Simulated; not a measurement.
# SiO3Ta, HSE06 with spin-orbit coupling: a self-consistent calculation at fixed positions

Program: an electronic-structure code (development build), plane waves with its own PAW datasets. The cell is a known structure type with other elements put in, at an estimated volume. It was generated, and needn't be a real material.

## Input

Lengths are in Å, energies in eV and positions fractional. Keys for the starting density, mixing and convergence are left out.

```yaml
crystal:
  lattice:
    - [3.540937, 0.0, 0.0]
    - [0.0, 3.540937, 0.0]
    - [0.0, 0.0, 3.540937]
  atoms:
    - { symbol: Si, position: [0.5, 0.5, 0.5] }
    - { symbol: O, position: [0.5, 0.0, 0.0] }
    - { symbol: O, position: [0.0, 0.5, 0.0] }
    - { symbol: O, position: [0.0, 0.0, 0.5] }
    - { symbol: Ta, position: [0.0, 0.0, 0.0] }
kpoints:
  mp_grid: { grid: [3, 3, 3], shift: [0, 0, 0] }
magnetization:
  noncollinear: true
  spin_orbit: true
scf:
  occupations: { method: fermi_dirac }
hamiltonian:
  pseudopotentials: { kind: paw_fr }
  xc: hse06
basis:
  ecutwfc: 420
```

## Result

The hybrid ran on the mesh above. Its free energy and density were then corrected to a 5×5×5 mesh, by adding the change that a PBE run showed between the two meshes.

- Free energy: -12269.1562 eV per cell, -2453.8312 eV per atom (its zero depends on the PAW datasets)
- Valence electrons: 35
- k-points at the start of the run: 4
- Spin: spinor wavefunctions, with every site's spin moment under 0.01 μB

Electrons near each atom are the smooth valence density's integral over a sphere (radii in Å: Si 1.40, O 0.95, Ta 1.40). The spheres may overlap, only waves up to 11 Å⁻¹ are summed, and the values aren't ionic charges.

| Atom | Electrons |
|---|---|
| Si 1 | 2.94 |
| O 2 | 6.16 |
| O 3 | 6.16 |
| O 4 | 6.16 |
| Ta 5 | 14.85 |

Long-wave Fourier components of the smooth valence density, as its integral over the cell times exp(-iG·r), in electrons:

| h k l | d, Å | Re | Im |
|---|---|---|---|
| 0 0 1 | 3.541 | 11.2 | 0.00 |
| 0 1 0 | 3.541 | 11.2 | 0.00 |
| 1 0 0 | 3.541 | 11.2 | 0.00 |
| 0 1 1 | 2.504 | 1.79 | 0.00 |
| 0 1 -1 | 2.504 | 1.79 | 0.00 |
| 1 0 1 | 2.504 | 1.79 | 0.00 |
| 1 0 -1 | 2.504 | 1.79 | 0.00 |
| 1 1 0 | 2.504 | 1.79 | 0.00 |
| 1 -1 0 | 2.504 | 1.79 | 0.00 |
| 1 1 1 | 2.044 | -6.00 | 0.00 |
| 1 1 -1 | 2.044 | -6.00 | 0.00 |
| 1 -1 1 | 2.044 | -6.00 | 0.00 |
| 1 -1 -1 | 2.044 | -6.00 | 0.00 |
| 0 0 2 | 1.770 | 10.4 | 0.00 |

This state isn't known to be the ground state.
